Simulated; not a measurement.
# Sn2Hf2Ca2, a composed functional: a self-consistent calculation at fixed positions

Program: an electronic-structure code (development build), plane waves with its own PAW datasets. The cell is a known structure type with other elements put in, then strained and with its atoms displaced. It was generated, and needn't be a real material.

## Input

Lengths are in Å, energies in eV and positions fractional. Keys for the starting density, mixing and convergence are left out.

```yaml
crystal:
  lattice:
    - [4.523852, 0.007316, -0.01664]
    - [0.007316, 4.554726, 0.009507]
    - [-0.027829, 0.0159, 7.752929]
  atoms:
    - { symbol: Sn, position: [0.290758, 0.230387, 0.727088] }
    - { symbol: Sn, position: [0.776117, 0.766232, 0.25848] }
    - { symbol: Hf, position: [0.760368, 0.23408, 0.493865] }
    - { symbol: Hf, position: [0.290705, 0.715658, 0.503916] }
    - { symbol: Ca, position: [0.227171, 0.208419, 0.164419] }
    - { symbol: Ca, position: [0.781858, 0.742579, 0.822119] }
kpoints:
  mp_grid: { grid: [4, 4, 3], shift: [0.5, 0.0, 0.0] }
magnetization:
  spin_polarized: false
scf:
  occupations: { method: fermi_dirac, width: 0.0257 }
  lower_state_search: "off"
hamiltonian:
  pseudopotentials: { kind: paw }
  xc: { exchange: b88, correlation: pbe }
basis:
  ecutwfc: 420
```

## Result

- Free energy: -47247.1858 eV per cell, -7874.5310 eV per atom (its zero depends on the PAW datasets)
- Energy extrapolated to zero smearing: -47247.1781 eV per cell
- Valence electrons: 100
- k-points at the start of the run: 24
- Spin: not polarised

Electrons near each atom are the smooth valence density's integral over a sphere (radii in Å: Sn 1.40, Hf 1.40, Ca 1.40). The spheres may overlap, only waves up to 11 Å⁻¹ are summed, and the values aren't ionic charges.

| Atom | Electrons |
|---|---|
| Sn 1 | 12.56 |
| Sn 2 | 12.52 |
| Hf 3 | 24.02 |
| Hf 4 | 24.01 |
| Ca 5 | 8.46 |
| Ca 6 | 8.46 |

Long-wave Fourier components of the smooth valence density, as its integral over the cell times exp(-iG·r), in electrons:

| h k l | d, Å | Re | Im |
|---|---|---|---|
| 0 0 1 | 7.753 | -42.6 | -0.10 |
| 0 1 0 | 4.555 | 1.58 | -0.09 |
| 1 0 0 | 4.524 | -2.49 | 0.81 |
| 0 1 1 | 3.934 | 9.61 | -0.92 |
| 0 1 -1 | 3.920 | -3.89 | 2.66 |
| 1 0 -1 | 3.920 | -3.73 | 3.67 |
| 1 0 1 | 3.895 | 14.0 | -4.21 |
| 0 0 2 | 3.876 | 13.1 | -1.87 |
| 1 1 0 | 3.215 | 7.86 | 1.95 |
| 1 -1 0 | 3.204 | -5.55 | 5.28 |
| 1 1 -1 | 2.972 | -36.3 | 0.03 |
| 1 -1 -1 | 2.970 | 32.9 | -10.9 |
| 1 1 1 | 2.967 | -39.3 | -1.89 |
| 0 1 2 | 2.958 | -14.2 | -2.72 |

This state isn't known to be the ground state.
